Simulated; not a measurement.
# K2Zn2Sb2, a composed functional: a self-consistent calculation at fixed positions

Program: an electronic-structure code (development build), plane waves with its own PAW datasets. The cell is strained, with displaced atoms. It was generated, and needn't be a real material.

## Input

Lengths are in Å, energies in eV and positions fractional. Keys for the starting density, mixing and convergence are left out.

```yaml
crystal:
  lattice:
    - [4.514004, 0.013425, 0.037463]
    - [-2.245375, 3.941686, 0.011609]
    - [0.086643, 0.081025, 10.579827]
  atoms:
    - { symbol: K, position: [0.995526, 0.947737, 0.007574] }
    - { symbol: K, position: [0.940606, 0.991456, 0.502559] }
    - { symbol: Zn, position: [0.418144, 0.702378, 0.729023] }
    - { symbol: Zn, position: [0.696458, 0.29738, 0.227633] }
    - { symbol: Sb, position: [0.375297, 0.660389, 0.272306] }
    - { symbol: Sb, position: [0.657239, 0.317099, 0.781793] }
kpoints:
  mp_grid: { grid: [5, 5, 2], shift: [0.0, 0.5, 0.5] }
magnetization:
  spin_polarized: false
scf:
  occupations: { method: fermi_dirac, width: 0.0124 }
  lower_state_search: "off"
hamiltonian:
  pseudopotentials: { kind: paw }
  xc: { exchange: rpbe, correlation: lda }
basis:
  ecutwfc: 420
```

## Result

- Free energy: -22945.7633 eV per cell, -3824.2939 eV per atom (its zero depends on the PAW datasets)
- Energy extrapolated to zero smearing: -22945.7633 eV per cell
- Valence electrons: 72
- k-points at the start of the run: 25
- Spin: not polarised

Electrons near each atom are the smooth valence density's integral over a sphere (radii in Å: K 1.40, Zn 1.40, Sb 1.40). The spheres may overlap, only waves up to 11 Å⁻¹ are summed, and the values aren't ionic charges.

| Atom | Electrons |
|---|---|
| K 1 | 7.84 |
| K 2 | 7.86 |
| Zn 3 | 11.25 |
| Zn 4 | 11.22 |
| Sb 5 | 13.26 |
| Sb 6 | 13.28 |

Long-wave Fourier components of the smooth valence density, as the integral over the cell of the density times exp(-iG·r), in electrons:

| h k l | d, Å | Re | Im |
|---|---|---|---|
| 0 0 1 | 10.578 | 0.94 | -0.39 |
| 0 0 2 | 5.289 | -29.6 | 1.74 |
| 0 1 0 | 3.948 | -3.93 | 1.59 |
| 1 0 0 | 3.928 | -13.3 | 8.12 |
| 1 -1 0 | 3.909 | -6.22 | 5.20 |
| 0 1 1 | 3.717 | 0.22 | -2.84 |
| 1 0 1 | 3.709 | -1.72 | -0.86 |
| 0 1 -1 | 3.680 | -0.96 | -5.11 |
| 1 -1 1 | 3.675 | 2.60 | -6.74 |
| 1 -1 -1 | 3.659 | -5.66 | -10.8 |
| 1 0 -1 | 3.656 | 3.50 | 6.04 |
| 0 0 3 | 3.526 | -1.82 | 0.23 |
| 0 1 2 | 3.187 | 24.8 | 0.05 |
| 1 0 2 | 3.187 | 31.5 | -4.30 |

This state isn't known to be the ground state.
